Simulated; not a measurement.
# W4Te8, a composed functional +U: a self-consistent calculation at fixed positions

Program: an electronic-structure code (development build), plane waves with its own PAW datasets. The cell is strained, with displaced atoms. It was generated, and needn't be a real material.

## Input

Lengths are in Å, energies in eV and positions fractional. Keys for the starting density, mixing and convergence are left out.

```yaml
crystal:
  lattice:
    - [6.176527, -0.165181, -0.15864]
    - [-0.091925, 3.522866, -0.100748]
    - [-0.355311, -0.405472, 14.580661]
  atoms:
    - { symbol: W, position: [0.542331, 0.971592, 0.98756] }
    - { symbol: W, position: [0.441825, 0.511607, 0.479629] }
    - { symbol: W, position: [0.892619, 0.495459, 0.006488] }
    - { symbol: W, position: [0.075304, 0.051402, 0.499624] }
    - { symbol: Te, position: [0.283024, 0.509855, 0.09644] }
    - { symbol: Te, position: [0.707246, 0.021932, 0.58277] }
    - { symbol: Te, position: [0.340188, 0.989549, 0.345258] }
    - { symbol: Te, position: [0.655706, 0.498644, 0.842539] }
    - { symbol: Te, position: [0.890851, 0.482958, 0.387182] }
    - { symbol: Te, position: [0.188136, 0.987328, 0.891157] }
    - { symbol: Te, position: [0.785555, 0.96404, 0.13575] }
    - { symbol: Te, position: [0.202051, 0.503212, 0.634458] }
kpoints:
  mp_grid: { grid: [3, 5, 2], shift: [0.0, 0.5, 0.5] }
magnetization:
  spin_polarized: false
scf:
  occupations: { method: fermi_dirac }
  lower_state_search: "off"
hamiltonian:
  pseudopotentials: { kind: paw }
  xc: { exchange: r2scan, correlation: pbe }
  hubbard:
    projectors: all-electron-ortho-atomic
    sites: [{ species: W, l: d, u_eff: 1.27 }]
basis:
  ecutwfc: 500
```

## Result

- Free energy: -97528.7110 eV per cell, -8127.3926 eV per atom (its zero depends on the PAW datasets)
- Energy extrapolated to zero smearing: -97528.6675 eV per cell
- Valence electrons: 184
- k-points at the start of the run: 15
- Spin: not polarised

Electrons near each atom are the smooth valence density's integral over a sphere (radii in Å: W 1.40, Te 1.40). The spheres may overlap, only waves up to 11 Å⁻¹ are summed, and the values aren't ionic charges.

| Atom | Electrons |
|---|---|
| W 1 | 12.55 |
| W 2 | 12.41 |
| W 3 | 12.45 |
| W 4 | 12.68 |
| Te 5 | 14.20 |
| Te 6 | 14.28 |
| Te 7 | 14.24 |
| Te 8 | 14.14 |
| Te 9 | 14.28 |
| Te 10 | 14.19 |
| Te 11 | 14.33 |
| Te 12 | 14.25 |

Eigenvalues of the Hubbard occupation matrices (for one spin):

- W 1 5d: 0.39 0.46 0.48 0.60 0.62
- W 2 5d: 0.39 0.44 0.50 0.57 0.64
- W 3 5d: 0.40 0.44 0.47 0.60 0.64
- W 4 5d: 0.38 0.47 0.51 0.58 0.65

Long-wave Fourier components of the smooth valence density, as its integral over the cell times exp(-iG·r), in electrons:

| h k l | d, Å | Re | Im |
|---|---|---|---|
| 0 0 1 | 14.548 | -0.72 | -2.62 |
| 0 0 2 | 7.274 | 51.7 | 4.59 |
| 1 0 0 | 6.164 | -1.24 | -3.25 |
| 1 0 -1 | 5.785 | -5.33 | 14.2 |
| 1 0 1 | 5.572 | -5.74 | 7.65 |
| 0 0 3 | 4.849 | -2.32 | -2.45 |
| 1 0 -2 | 4.829 | -1.85 | 5.38 |
| 1 0 2 | 4.586 | 6.26 | -3.10 |
| 1 0 -3 | 3.912 | 1.31 | -6.38 |
| 1 0 3 | 3.718 | 3.37 | -12.9 |
| 0 0 4 | 3.637 | -36.5 | -13.2 |
| 0 1 0 | 3.515 | -0.85 | 1.25 |
| 0 1 -1 | 3.463 | -1.41 | 14.0 |
| 0 1 1 | 3.372 | 2.58 | 1.36 |

This state isn't known to be the ground state.
